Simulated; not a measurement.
# Sr2Nb2Te2, a composed functional: a self-consistent calculation at fixed positions

Program: an electronic-structure code (development build), plane waves with its own PAW datasets. The cell is a known structure type with other elements put in, at an estimated volume. It was generated, and needn't be a real material.

## Input

Lengths are in Å, energies in eV and positions fractional. Keys for the starting density, mixing and convergence are left out.

```yaml
crystal:
  lattice:
    - [4.3758667, 0.0, 0.0]
    - [0.0, 4.3758667, 0.0]
    - [0.0, 0.0, 7.42031885]
  atoms:
    - { symbol: Sr, position: [0.25, 0.25, 0.204], spin: 0.0 }
    - { symbol: Sr, position: [0.75, 0.75, 0.796], spin: 0.0 }
    - { symbol: Nb, position: [0.25, 0.25, 0.6478], spin: 1.0 }
    - { symbol: Nb, position: [0.75, 0.75, 0.3522], spin: -1.0 }
    - { symbol: Te, position: [0.75, 0.25, 0.0], spin: 0.0 }
    - { symbol: Te, position: [0.25, 0.75, 0.0], spin: 0.0 }
kpoints:
  mp_grid: { grid: [4, 4, 3], shift: [0, 0, 0] }
magnetization:
  spin_polarized: true
scf:
  occupations: { method: gaussian, width: 0.0536 }
hamiltonian:
  pseudopotentials: { kind: paw }
  xc:
    exchange: hjs_pbesol
    correlation: pbesol
    exx: { coeff: 0.19, omega: 0.278 }
basis:
  ecutwfc: 420
```

## Result

- Free energy: -29859.2088 eV per cell, -4976.5348 eV per atom (its zero depends on the PAW datasets)
- Energy extrapolated to zero smearing: -29859.2060 eV per cell
- Valence electrons: 78
- k-points at the start of the run: 12
- Spin: collinear
- Total spin moment of the cell: about 0.0 μB

Electrons near each atom are the smooth valence density's integral over a sphere (radii in Å: Sr 1.40, Nb 1.40, Te 1.40). The spheres may overlap, only waves up to 11 Å⁻¹ are summed, and the values aren't ionic charges. The spin moments are the program's own, from other spheres that don't overlap.

| Atom | Electrons | Spin moment, μB |
|---|---|---|
| Sr 1 | 8.65 | -0.01 |
| Sr 2 | 8.65 | 0.01 |
| Nb 3 | 11.07 | 2.55 |
| Nb 4 | 11.07 | -2.55 |
| Te 5 | 14.63 | 0.00 |
| Te 6 | 14.63 | 0.00 |

Long-wave Fourier components of the smooth valence density, as its integral over the cell times exp(-iG·r), in electrons:

| h k l | d, Å | Re | Im |
|---|---|---|---|
| 0 0 1 | 7.420 | 19.9 | 0.00 |
| 0 1 1 | 3.769 | 2.03 | 0.00 |
| 0 1 -1 | 3.769 | -2.03 | 0.00 |
| 1 0 1 | 3.769 | 2.03 | 0.00 |
| 1 0 -1 | 3.769 | -2.03 | 0.00 |
| 0 0 2 | 3.710 | 8.01 | 0.00 |
| 1 1 0 | 3.094 | -4.17 | 0.00 |
| 1 -1 0 | 3.094 | 4.17 | 0.00 |
| 1 1 1 | 2.856 | 23.2 | 0.00 |
| 1 1 -1 | 2.856 | 23.2 | 0.00 |
| 1 -1 1 | 2.856 | -23.2 | 0.00 |
| 1 -1 -1 | 2.856 | -23.2 | 0.00 |
| 0 1 2 | 2.830 | -16.9 | 0.00 |
| 0 1 -2 | 2.830 | 16.9 | 0.00 |

This state isn't known to be the ground state.
